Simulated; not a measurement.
# IrMn, ωPBEh: a self-consistent calculation at fixed positions

Program: an electronic-structure code (development build), plane waves with its own PAW datasets. The cell is a known structure type with other elements put in, then strained and with its atoms displaced. It was generated, and needn't be a real material.

## Input

Lengths are in Å, energies in eV and positions fractional. Keys for the starting density, mixing and convergence are left out.

```yaml
crystal:
  lattice:
    - [3.117995, 0.005642, 0.013095]
    - [0.005642, 3.148027, 0.019369]
    - [0.013095, 0.019369, 3.130221]
  atoms:
    - { symbol: Ir, position: [0.985829, 0.945716, 0.991182], spin: 0.7 }
    - { symbol: Mn, position: [0.499083, 0.464219, 0.523278], spin: 3.15 }
  symmetry: { detect: false, time_reversal: true }
kpoints:
  mp_grid: { grid: [4, 3, 4], shift: [0, 0, 0] }
magnetization:
  spin_polarized: true
scf:
  occupations: { method: fermi_dirac, width: 0.0346 }
hamiltonian:
  pseudopotentials: { kind: paw }
  xc: wpbeh
basis:
  ecutwfc: 420
```

## Result

The hybrid ran on the mesh above. Its free energy and density were then corrected to a 6×6×6 mesh, by adding the change that a PBE run showed between the two meshes.

- Free energy: -15825.1804 eV per cell, -7912.5902 eV per atom (its zero depends on the PAW datasets)
- Valence electrons: 32
- k-points at the start of the run: 26
- Spin: collinear
- Total spin moment of the cell: about 4.6 μB

Electrons near each atom are the smooth valence density's integral over a sphere (radii in Å: Ir 1.40, Mn 1.40). The spheres may overlap, only waves up to 11 Å⁻¹ are summed, and the values aren't ionic charges. The spin moments are the program's own, from other spheres that don't overlap.

| Atom | Electrons | Spin moment, μB |
|---|---|---|
| Ir 1 | 15.92 | 0.20 |
| Mn 2 | 14.35 | 4.19 |

Long-wave Fourier components of the smooth valence density, as its integral over the cell times exp(-iG·r), in electrons:

| h k l | d, Å | Re | Im |
|---|---|---|---|
| 0 1 0 | 3.148 | -0.57 | 1.12 |
| 0 0 1 | 3.130 | -0.14 | 2.14 |
| 1 0 0 | 3.118 | -0.25 | 0.87 |
| 0 1 1 | 2.233 | 14.6 | 3.28 |
| 1 1 0 | 2.219 | 14.2 | 4.71 |
| 1 0 1 | 2.218 | 14.9 | -0.18 |
| 1 -1 0 | 2.211 | 14.6 | -3.47 |
| 0 1 -1 | 2.206 | 14.1 | 4.87 |
| 1 0 -1 | 2.200 | 14.8 | 1.47 |
| 1 1 1 | 1.823 | -2.61 | 1.62 |
| 1 -1 -1 | 1.808 | -2.31 | -0.91 |
| 1 -1 1 | 1.804 | -1.75 | 1.50 |
| 1 1 -1 | 1.798 | -1.96 | -0.79 |
| 0 2 0 | 1.574 | 7.68 | 4.55 |

This state isn't known to be the ground state.
